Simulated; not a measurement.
# FeO3La, PBE +U: a self-consistent calculation at fixed positions

Program: an electronic-structure code (development build), plane waves with its own PAW datasets. The cell is a known structure type with other elements put in, at an estimated volume. It was generated, and needn't be a real material.

## Input

Lengths are in Å, energies in eV and positions fractional. Keys for the starting density, mixing and convergence are left out.

```yaml
crystal:
  lattice:
    - [3.95620663, 0.0, 0.0]
    - [0.0, 3.95620663, 0.0]
    - [0.0, 0.0, 3.95620663]
  atoms:
    - { symbol: Fe, position: [0.0, 0.0, 0.0], spin: 5.0 }
    - { symbol: O, position: [0.5, 0.0, 0.0] }
    - { symbol: O, position: [0.0, 0.5, 0.0] }
    - { symbol: O, position: [0.0, 0.0, 0.5] }
    - { symbol: La, position: [0.5, 0.5, 0.5] }
kpoints:
  mp_grid: { grid: [5, 5, 5], shift: [0.5, 0.5, 0.5] }
magnetization:
  spin_polarized: true
scf:
  occupations: { method: fermi_dirac }
hamiltonian:
  pseudopotentials: { kind: paw }
  xc: pbe
  hubbard:
    projectors: all-electron-ortho-atomic
    sites: [{ species: Fe, l: d, u_eff: 4.29 }]
basis:
  ecutwfc: 420
```

## Result

- Free energy: -12434.9313 eV per cell, -2486.9863 eV per atom (its zero depends on the PAW datasets)
- Energy extrapolated to zero smearing: -12434.9231 eV per cell
- Valence electrons: 45
- k-points at the start of the run: 10
- Spin: collinear
- Total spin moment of the cell: about 5.0 μB

Electrons near each atom are the smooth valence density's integral over a sphere (radii in Å: Fe 1.40, O 0.95, La 1.40). The spheres may overlap, only waves up to 11 Å⁻¹ are summed, and the values aren't ionic charges. The spin moments are the program's own, from other spheres that don't overlap.

| Atom | Electrons | Spin moment, μB |
|---|---|---|
| Fe 1 | 16.13 | 3.93 |
| O 2 | 5.71 | 0.20 |
| O 3 | 5.71 | 0.20 |
| O 4 | 5.71 | 0.20 |
| La 5 | 8.05 | 0.00 |

Eigenvalues of the Hubbard occupation matrices (spin up; spin down):

- Fe 1 3d: 0.99 0.99 1.00 1.00 1.00; 0.11 0.11 0.11 0.25 0.25

Long-wave Fourier components of the smooth valence density, as the integral over the cell of the density times exp(-iG·r), in electrons:

| h k l | d, Å | Re | Im |
|---|---|---|---|
| 0 0 1 | 3.956 | 12.0 | 0.00 |
| 0 1 0 | 3.956 | 12.0 | 0.00 |
| 1 0 0 | 3.956 | 12.0 | 0.00 |
| 0 1 1 | 2.797 | 9.91 | 0.00 |
| 0 1 -1 | 2.797 | 9.91 | 0.00 |
| 1 0 1 | 2.797 | 9.91 | 0.00 |
| 1 0 -1 | 2.797 | 9.91 | 0.00 |
| 1 1 0 | 2.797 | 9.91 | 0.00 |
| 1 -1 0 | 2.797 | 9.91 | 0.00 |
| 1 1 1 | 2.284 | -3.66 | 0.00 |
| 1 1 -1 | 2.284 | -3.66 | 0.00 |
| 1 -1 1 | 2.284 | -3.66 | 0.00 |
| 1 -1 -1 | 2.284 | -3.66 | 0.00 |
| 0 0 2 | 1.978 | 18.5 | 0.00 |

This state isn't known to be the ground state.
